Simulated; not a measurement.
# FeSmO3, r2SCAN +U: a self-consistent calculation at fixed positions

Program: an electronic-structure code (development build), plane waves with its own PAW datasets. The cell is a known structure type with other elements put in, at an estimated volume. It was generated, and needn't be a real material.

## Input

Lengths are in Å, energies in eV and positions fractional. Keys for the starting density, mixing and convergence are left out.

```yaml
crystal:
  lattice:
    - [3.769813, 0.0, 0.0]
    - [0.0, 3.769813, 0.0]
    - [0.0, 0.0, 3.769813]
  atoms:
    - { symbol: Fe, position: [0.5, 0.5, 0.5] }
    - { symbol: Sm, position: [0.0, 0.0, 0.0] }
    - { symbol: O, position: [0.5, 0.5, 0.0] }
    - { symbol: O, position: [0.0, 0.5, 0.5] }
    - { symbol: O, position: [0.5, 0.0, 0.5] }
kpoints:
  mp_grid: { grid: [5, 5, 5], shift: [0.5, 0.5, 0.5] }
magnetization:
  spin_polarized: false
scf:
  occupations: { method: cold, width: 0.0714 }
hamiltonian:
  pseudopotentials: { kind: paw }
  xc: r2scan
  hubbard:
    projectors: all-electron-ortho-atomic
    sites:
      - { species: Fe, l: d, u_eff: 3.94 }
      - { species: Sm, l: f, u_eff: 5.13 }
basis:
  ecutwfc: 500
```

## Result

- Free energy: -14443.8444 eV per cell, -2888.7689 eV per atom (its zero depends on the PAW datasets)
- Energy extrapolated to zero smearing: -14443.8444 eV per cell
- Valence electrons: 50
- k-points at the start of the run: 63 (the crystal's symmetry wasn't imposed)
- Spin: not polarised

Electrons near each atom are the smooth valence density's integral over a sphere (radii in Å: Fe 1.40, Sm 1.40, O 0.95). The spheres may overlap, only waves up to 11 Å⁻¹ are summed, and the values aren't ionic charges.

| Atom | Electrons |
|---|---|
| Fe 1 | 17.25 |
| Sm 2 | 13.55 |
| O 3 | 5.78 |
| O 4 | 5.77 |
| O 5 | 5.77 |

Eigenvalues of the Hubbard occupation matrices (for one spin):

- Fe 1 3d: 0.27 0.28 0.61 0.98 0.99
- Sm 2 4f: 0.00 0.01 0.01 0.01 0.69 0.99 1.00

Long-wave Fourier components of the smooth valence density, as its integral over the cell times exp(-iG·r), in electrons:

| h k l | d, Å | Re | Im |
|---|---|---|---|
| 0 0 1 | 3.770 | -7.22 | 0.00 |
| 0 1 0 | 3.770 | -7.19 | 0.00 |
| 1 0 0 | 3.770 | -7.20 | 0.00 |
| 0 1 1 | 2.666 | 14.0 | 0.00 |
| 0 1 -1 | 2.666 | 14.0 | 0.00 |
| 1 0 1 | 2.666 | 14.1 | 0.00 |
| 1 0 -1 | 2.666 | 13.9 | 0.00 |
| 1 1 0 | 2.666 | 14.1 | 0.00 |
| 1 -1 0 | 2.666 | 14.0 | 0.00 |
| 1 1 1 | 2.176 | 7.06 | 0.00 |
| 1 1 -1 | 2.176 | 6.98 | 0.00 |
| 1 -1 1 | 2.176 | 7.04 | 0.00 |
| 1 -1 -1 | 2.176 | 7.00 | 0.00 |
| 0 0 2 | 1.885 | 20.8 | 0.00 |

This state isn't known to be the ground state.
